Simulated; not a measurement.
# Mn2W2, PBEsol: a self-consistent calculation at fixed positions

Program: an electronic-structure code (development build), plane waves with its own PAW datasets. The cell is a known structure type with other elements put in, at an estimated volume. It was generated, and needn't be a real material.

## Input

Lengths are in Å, energies in eV and positions fractional. Keys for the starting density, mixing and convergence are left out.

```yaml
crystal:
  lattice:
    - [3.051236, 0.0, 0.0]
    - [-0.578793, 4.853939, 0.0]
    - [0.0, 0.0, 4.357397]
  atoms:
    - { symbol: Mn, position: [0.9475, 0.807, 0.25], spin: 3.59, spin_axis: [0.0, 0.0, 1.0] }
    - { symbol: Mn, position: [0.0525, 0.193, 0.75], spin: 3.59, spin_axis: [0.99762, 0.0, 0.06898] }
    - { symbol: W, position: [0.5274, 0.279, 0.25] }
    - { symbol: W, position: [0.4726, 0.721, 0.75] }
kpoints:
  mp_grid: { grid: [6, 4, 4], shift: [0.0, 0.5, 0.5] }
magnetization:
  noncollinear: true
  spin_orbit: false
scf:
  occupations: { method: fermi_dirac }
hamiltonian:
  pseudopotentials: { kind: paw }
  xc: pbesol
basis:
  ecutwfc: 420
```

## Result

The moments were held by a constraint that the input above leaves out: spin_locking {"lock_directions": true}.

- Free energy: -28248.2157 eV per cell, -7062.0539 eV per atom (its zero depends on the PAW datasets)
- Energy extrapolated to zero smearing: -28248.1261 eV per cell
- Valence electrons: 58
- k-points at the start of the run: 24
- Spin: spinor wavefunctions
- Total spin moment of the cell: about (1.0, 0.0, 1.1) μB

Electrons near each atom are the smooth valence density's integral over a sphere (radii in Å: Mn 1.40, W 1.40). The spheres may overlap, only waves up to 11 Å⁻¹ are summed, and the values aren't ionic charges. The spin moments are the program's own, under a smooth weight round each atom that overlaps its neighbours', so an atom can show some of a neighbour's spin and they needn't add up to the total.

| Atom | Electrons | Spin moment (x, y, z), μB |
|---|---|---|
| Mn 1 | 14.67 | 0.00, 0.00, 1.35 |
| Mn 2 | 14.67 | 1.35, 0.00, 0.09 |
| W 3 | 12.25 | -0.18, 0.00, -0.11 |
| W 4 | 12.25 | -0.10, 0.00, -0.19 |

Long-wave Fourier components of the smooth valence density, as its integral over the cell times exp(-iG·r), in electrons:

| h k l | d, Å | Re | Im |
|---|---|---|---|
| 0 1 0 | 4.854 | 5.15 | 0.00 |
| 0 1 1 | 3.243 | 4.82 | 0.00 |
| 0 1 -1 | 3.243 | -4.82 | 0.00 |
| 1 0 0 | 3.030 | 5.29 | 0.00 |
| 1 -1 0 | 2.719 | 12.6 | 0.00 |
| 1 0 1 | 2.487 | 7.86 | 0.00 |
| 1 0 -1 | 2.487 | -7.86 | 0.00 |
| 1 1 0 | 2.443 | 4.23 | 0.00 |
| 0 2 0 | 2.427 | -23.6 | 0.00 |
| 1 -1 1 | 2.307 | -23.2 | 0.00 |
| 1 -1 -1 | 2.307 | 23.2 | 0.00 |
| 0 0 2 | 2.179 | -25.1 | 0.00 |
| 1 1 1 | 2.131 | 23.9 | 0.00 |
| 1 1 -1 | 2.131 | -23.9 | 0.00 |
